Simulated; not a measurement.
# Cu2Ag2Se2Sn2S2O2, PBE: a self-consistent calculation at fixed positions

Program: an electronic-structure code (development build), plane waves with its own PAW datasets. The cell is a stack of two films. It was generated, and needn't be a real material.

## Input

Lengths are in Å, energies in eV and positions fractional. Keys for the starting density, mixing and convergence are left out.

```yaml
crystal:
  lattice:
    - [3.946029, -0.024855, 0.010487]
    - [0.04022, -6.389516, 0.00827]
    - [0.022734, -0.011078, 8.634046]
  atoms:
    - { symbol: Cu, position: [0.999571, 0.999589, 0.362143] }
    - { symbol: Cu, position: [0.469799, 0.800098, 0.123931] }
    - { symbol: Ag, position: [0.962288, 0.349882, 0.118561] }
    - { symbol: Ag, position: [0.479477, 0.466744, 0.368799] }
    - { symbol: Se, position: [0.9575, 0.778599, 0.113104] }
    - { symbol: Se, position: [0.484845, 0.029174, 0.367683] }
    - { symbol: Sn, position: [0.098444, 0.338909, 0.627025] }
    - { symbol: Sn, position: [0.614789, 0.925748, 0.844514] }
    - { symbol: S, position: [0.084548, 0.769043, 0.623912] }
    - { symbol: S, position: [0.608009, 0.494881, 0.83298] }
    - { symbol: O, position: [0.078847, 0.127216, 0.828986] }
    - { symbol: O, position: [0.619407, 0.130869, 0.613487] }
kpoints:
  mp_grid: { grid: [5, 3, 2], shift: [0.0, 0.5, 0.5] }
magnetization:
  spin_polarized: false
scf:
  occupations: { method: fermi_dirac }
  lower_state_search: "off"
hamiltonian:
  pseudopotentials: { kind: paw }
  xc: pbe
basis:
  ecutwfc: 420
```

## Result

- Free energy: -54348.0600 eV per cell, -4529.0050 eV per atom (its zero depends on the PAW datasets)
- Energy extrapolated to zero smearing: -54347.9464 eV per cell
- Valence electrons: 160
- k-points at the start of the run: 15
- Spin: not polarised

Electrons near each atom are the smooth valence density's integral over a sphere (radii in Å: Cu 1.40, Ag 1.40, Se 1.40, Sn 1.40, S 1.32, O 0.95). The spheres may overlap, only waves up to 11 Å⁻¹ are summed, and the values aren't ionic charges.

| Atom | Electrons |
|---|---|
| Cu 1 | 19.57 |
| Cu 2 | 19.64 |
| Ag 3 | 17.81 |
| Ag 4 | 17.89 |
| Se 5 | 15.95 |
| Se 6 | 15.84 |
| Sn 7 | 12.10 |
| Sn 8 | 12.08 |
| S 9 | 5.13 |
| S 10 | 5.15 |
| O 11 | 5.52 |
| O 12 | 5.51 |

Long-wave Fourier components of the smooth valence density, as its integral over the cell times exp(-iG·r), in electrons:

| h k l | d, Å | Re | Im |
|---|---|---|---|
| 0 0 1 | 8.634 | -1.11 | -35.7 |
| 0 1 0 | 6.389 | 20.8 | 2.93 |
| 0 1 1 | 5.142 | 7.87 | 19.4 |
| 0 1 -1 | 5.130 | -17.3 | 27.3 |
| 0 0 2 | 4.317 | -9.85 | -2.16 |
| 1 0 0 | 3.946 | 1.40 | 2.94 |
| 1 0 1 | 3.596 | 5.76 | 12.4 |
| 1 0 -1 | 3.582 | 9.46 | 8.61 |
| 0 1 2 | 3.581 | 6.02 | 25.1 |
| 0 1 -2 | 3.573 | -16.9 | -21.8 |
| 1 1 0 | 3.376 | -2.69 | -10.9 |
| 1 -1 0 | 3.338 | 3.17 | 20.6 |
| 0 2 0 | 3.195 | 11.6 | 32.9 |
| 1 1 1 | 3.151 | -20.7 | -34.0 |

This state isn't known to be the ground state.
